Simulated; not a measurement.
# Fe2Ti2O6, revPBE: a self-consistent calculation at fixed positions

Program: an electronic-structure code (development build), plane waves with its own PAW datasets. The cell matches entry 1011033 of the Crystallography Open Database, at 1.018 times its volume per atom.

## Input

Lengths are in Å, energies in eV and positions fractional. Keys for the starting density, mixing and convergence are left out.

```yaml
crystal:
  lattice:
    - [5.55349528, 0.0, 0.0]
    - [3.1988334, 4.53969063, 0.0]
    - [3.1988334, 1.6591872, 4.22561633]
  atoms:
    - { symbol: Fe, position: [0.358, 0.358, 0.358] }
    - { symbol: Fe, position: [0.642, 0.642, 0.642] }
    - { symbol: Ti, position: [0.142, 0.142, 0.142] }
    - { symbol: Ti, position: [0.858, 0.858, 0.858] }
    - { symbol: O, position: [0.555, 0.945, 0.25] }
    - { symbol: O, position: [0.25, 0.555, 0.945] }
    - { symbol: O, position: [0.945, 0.25, 0.555] }
    - { symbol: O, position: [0.445, 0.055, 0.75] }
    - { symbol: O, position: [0.75, 0.445, 0.055] }
    - { symbol: O, position: [0.055, 0.75, 0.445] }
kpoints:
  mp_grid: { grid: [4, 4, 4], shift: [0.0, 0.0, 0.0] }
magnetization:
  spin_polarized: false
scf:
  occupations: { method: fermi_dirac, width: 0.0937 }
  lower_state_search: "off"
hamiltonian:
  pseudopotentials: { kind: paw }
  xc: revpbe
basis:
  ecutwfc: 420
```

## Result

- Free energy: -17389.9478 eV per cell, -1738.9948 eV per atom (its zero depends on the PAW datasets)
- Energy extrapolated to zero smearing: -17389.8119 eV per cell
- Valence electrons: 92
- k-points at the start of the run: 14
- Spin: not polarised

Electrons near each atom are the smooth valence density's integral over a sphere (radii in Å: Fe 1.40, Ti 1.40, O 0.95). The spheres may overlap, only waves up to 11 Å⁻¹ are summed, and the values aren't ionic charges.

| Atom | Electrons |
|---|---|
| Fe 1 | 15.93 |
| Fe 2 | 15.93 |
| Ti 3 | 11.42 |
| Ti 4 | 11.42 |
| O 5 | 5.69 |
| O 6 | 5.69 |
| O 7 | 5.69 |
| O 8 | 5.69 |
| O 9 | 5.69 |
| O 10 | 5.69 |

Long-wave Fourier components of the smooth valence density, as its integral over the cell times exp(-iG·r), in electrons:

| h k l | d, Å | Re | Im |
|---|---|---|---|
| 1 1 1 | 4.704 | 7.63 | 0.00 |
| 0 0 1 | 4.226 | -5.42 | 0.00 |
| 1 0 0 | 4.226 | -5.42 | 0.00 |
| 0 1 0 | 4.226 | -5.42 | 0.00 |
| 0 1 1 | 3.751 | -12.1 | 0.00 |
| 1 0 1 | 3.751 | -12.1 | 0.00 |
| 1 1 0 | 3.751 | -12.1 | 0.00 |
| 1 1 2 | 2.759 | -29.2 | 0.00 |
| 1 2 1 | 2.759 | -29.2 | 0.00 |
| 2 1 1 | 2.759 | -29.2 | 0.00 |
| 0 1 -1 | 2.557 | 21.7 | 0.00 |
| 1 0 -1 | 2.557 | 21.7 | 0.00 |
| 1 -1 0 | 2.557 | 21.7 | 0.00 |
| 2 1 2 | 2.380 | 1.95 | 0.00 |

This state isn't known to be the ground state.
